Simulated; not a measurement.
# PrO3Ba, LDA +U with spin-orbit coupling: a self-consistent calculation at fixed positions

Program: an electronic-structure code (development build), plane waves with its own PAW datasets. The cell is a known structure type with other elements put in, at an estimated volume. It was generated, and needn't be a real material.

## Input

Lengths are in Å, energies in eV and positions fractional. Keys for the starting density, mixing and convergence are left out.

```yaml
crystal:
  lattice:
    - [4.4900123, 0.0, 0.0]
    - [0.0, 4.4900123, 0.0]
    - [0.0, 0.0, 4.4900123]
  atoms:
    - { symbol: Pr, position: [0.0, 0.0, 0.0] }
    - { symbol: O, position: [0.5, 0.0, 0.0] }
    - { symbol: O, position: [0.0, 0.5, 0.0] }
    - { symbol: O, position: [0.0, 0.0, 0.5] }
    - { symbol: Ba, position: [0.5, 0.5, 0.5] }
kpoints:
  mp_grid: { grid: [4, 4, 4], shift: [0.0, 0.0, 0.0] }
magnetization:
  noncollinear: true
  spin_orbit: true
scf:
  occupations: { method: gaussian, width: 0.0637 }
hamiltonian:
  pseudopotentials: { kind: paw_fr }
  xc: lda
  hubbard:
    projectors: all-electron-ortho-atomic
    sites: [{ species: Pr, l: f, u_eff: 2.36 }]
basis:
  ecutwfc: 420
```

## Result

- Free energy: -14214.0622 eV per cell, -2842.8124 eV per atom (its zero depends on the PAW datasets)
- Energy extrapolated to zero smearing: -14214.0501 eV per cell
- Valence electrons: 41
- k-points at the start of the run: 10
- Spin: spinor wavefunctions, with every site's spin moment under 0.01 μB

Electrons near each atom are the smooth valence density's integral over a sphere (radii in Å: Pr 1.40, O 0.95, Ba 1.40). The spheres may overlap, only waves up to 11 Å⁻¹ are summed, and the values aren't ionic charges.

| Atom | Electrons |
|---|---|
| Pr 1 | 10.65 |
| O 2 | 5.59 |
| O 3 | 5.59 |
| O 4 | 5.59 |
| Ba 5 | 7.27 |

Eigenvalues of the Hubbard occupation matrices (spin and orbital together):

- Pr 1 4f: 0.02 0.02 0.05 0.05 0.05 0.05 0.12 0.12 0.15 0.15 0.15 0.15 0.53 0.53

Long-wave Fourier components of the smooth valence density, as its integral over the cell times exp(-iG·r), in electrons:

| h k l | d, Å | Re | Im |
|---|---|---|---|
| 0 0 1 | 4.490 | 8.10 | 0.00 |
| 0 1 0 | 4.490 | 8.10 | 0.00 |
| 1 0 0 | 4.490 | 8.10 | 0.00 |
| 0 1 1 | 3.175 | 5.05 | 0.00 |
| 0 1 -1 | 3.175 | 5.05 | 0.00 |
| 1 0 1 | 3.175 | 5.05 | 0.00 |
| 1 0 -1 | 3.175 | 5.05 | 0.00 |
| 1 1 0 | 3.175 | 5.05 | 0.00 |
| 1 -1 0 | 3.175 | 5.05 | 0.00 |
| 1 1 1 | 2.592 | -10.2 | 0.00 |
| 1 1 -1 | 2.592 | -10.2 | 0.00 |
| 1 -1 1 | 2.592 | -10.2 | 0.00 |
| 1 -1 -1 | 2.592 | -10.2 | 0.00 |
| 0 0 2 | 2.245 | 15.3 | 0.00 |

A later search on this cell and these settings reached a state 141 meV per atom lower, so the state above isn't the ground state. An open f shell has many self-consistent states, and a run often ends in a higher one.
